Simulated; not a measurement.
# ZnCuF3, HSE06: a self-consistent calculation at fixed positions

Program: an electronic-structure code (development build), plane waves with its own PAW datasets. The cell is a known structure type with other elements put in, then strained and with its atoms displaced. It was generated, and needn't be a real material.

## Input

Lengths are in Å, energies in eV and positions fractional. Keys for the starting density, mixing and convergence are left out.

```yaml
crystal:
  lattice:
    - [3.649033, 0.005226, 0.022521]
    - [0.005226, 3.641303, -0.012614]
    - [0.022521, -0.012614, 3.639325]
  atoms:
    - { symbol: Zn, position: [0.54824, 0.488477, 0.493156] }
    - { symbol: Cu, position: [0.018664, 0.013078, 0.021506], spin: 1.0 }
    - { symbol: F, position: [0.492175, 0.521093, 0.979115] }
    - { symbol: F, position: [0.016273, 0.498048, 0.495577] }
    - { symbol: F, position: [0.493144, 0.001393, 0.501798] }
kpoints:
  mp_grid: { grid: [3, 3, 3], shift: [0, 0, 0] }
magnetization:
  spin_polarized: true
scf:
  occupations: { method: fermi_dirac, width: 0.0239 }
hamiltonian:
  pseudopotentials: { kind: paw }
  xc: hse06
basis:
  ecutwfc: 420
```

## Result

The hybrid ran on the mesh above. Its free energy and density were then corrected to a 5×5×5 mesh, by adding the change that a PBE run showed between the two meshes.

- Free energy: -12365.8895 eV per cell, -2473.1779 eV per atom (its zero depends on the PAW datasets)
- Valence electrons: 52
- k-points at the start of the run: 14
- Spin: collinear, with every site's spin moment under 0.01 μB

Electrons near each atom are the smooth valence density's integral over a sphere (radii in Å: Zn 1.40, Cu 1.40, F 0.96). The spheres may overlap, only waves up to 11 Å⁻¹ are summed, and the values aren't ionic charges.

| Atom | Electrons |
|---|---|
| Zn 1 | 13.80 |
| Cu 2 | 17.92 |
| F 3 | 6.86 |
| F 4 | 6.89 |
| F 5 | 6.88 |

Long-wave Fourier components of the smooth valence density, as its integral over the cell times exp(-iG·r), in electrons:

| h k l | d, Å | Re | Im |
|---|---|---|---|
| 1 0 0 | 3.649 | 0.80 | -0.26 |
| 0 1 0 | 3.641 | 0.53 | -1.29 |
| 0 0 1 | 3.639 | 0.33 | -1.84 |
| 1 0 1 | 2.593 | 15.9 | -5.82 |
| 0 1 -1 | 2.583 | 16.6 | 2.18 |
| 1 1 0 | 2.581 | 15.9 | -4.64 |
| 1 -1 0 | 2.574 | 15.8 | -2.12 |
| 0 1 1 | 2.565 | 16.0 | -1.74 |
| 1 0 -1 | 2.561 | 16.0 | -1.06 |
| 1 -1 1 | 2.115 | 18.1 | 1.30 |
| 1 1 1 | 2.109 | 17.5 | -2.67 |
| 1 1 -1 | 2.102 | 18.1 | -0.14 |
| 1 -1 -1 | 2.088 | 18.4 | 3.85 |
| 2 0 0 | 1.824 | 26.2 | -6.07 |

This state isn't known to be the ground state.
